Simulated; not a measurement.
# BeTe, PBE: a self-consistent calculation at fixed positions

Program: an electronic-structure code (development build), plane waves with its own PAW datasets. The cell matches entry 9008838 of the Crystallography Open Database, at 1.018 times its volume per atom.

## Input

Lengths are in Å, energies in eV and positions fractional. Keys for the starting density, mixing and convergence are left out.

```yaml
crystal:
  lattice:
    - [0.0, 2.786419, 2.786419]
    - [2.786419, 0.0, 2.786419]
    - [2.786419, 2.786419, 0.0]
  atoms:
    - { symbol: Be, position: [0.0, 0.0, 0.0] }
    - { symbol: Te, position: [0.25, 0.25, 0.25] }
kpoints:
  mp_grid: { grid: [6, 6, 6], shift: [0.0, 0.0, 0.0] }
magnetization:
  spin_polarized: false
scf:
  occupations: { method: fermi_dirac, width: 0.0117 }
  lower_state_search: "off"
hamiltonian:
  pseudopotentials: { kind: paw }
  xc: pbe
basis:
  ecutwfc: 420
```

## Result

- Free energy: -7073.4191 eV per cell, -3536.7096 eV per atom (its zero depends on the PAW datasets)
- Energy extrapolated to zero smearing: -7073.4191 eV per cell
- Valence electrons: 18
- k-points at the start of the run: 16
- Spin: not polarised

Electrons near each atom are the smooth valence density's integral over a sphere (radii in Å: Be 1.31, Te 1.40). The spheres may overlap, only waves up to 11 Å⁻¹ are summed, and the values aren't ionic charges.

| Atom | Electrons |
|---|---|
| Be 1 | 2.00 |
| Te 2 | 14.31 |

Long-wave Fourier components of the smooth valence density, as its integral over the cell times exp(-iG·r), in electrons:

| h k l | d, Å | Re | Im |
|---|---|---|---|
| 0 0 1 | 3.217 | 0.68 | -9.99 |
| 0 1 0 | 3.217 | 0.68 | -9.99 |
| 1 0 0 | 3.217 | 0.68 | -9.99 |
| 1 1 1 | 3.217 | 0.68 | 9.99 |
| 0 1 1 | 2.786 | -8.36 | 0.00 |
| 1 0 1 | 2.786 | -8.36 | 0.00 |
| 1 1 0 | 2.786 | -8.36 | 0.00 |
| 0 1 -1 | 1.970 | 5.87 | 0.00 |
| 1 0 -1 | 1.970 | 5.87 | 0.00 |
| 1 1 2 | 1.970 | 5.87 | 0.00 |
| 1 2 1 | 1.970 | 5.87 | 0.00 |
| 1 -1 0 | 1.970 | 5.87 | 0.00 |
| 2 1 1 | 1.970 | 5.87 | 0.00 |
| 0 1 2 | 1.680 | -0.10 | 4.58 |

This state isn't known to be the ground state.
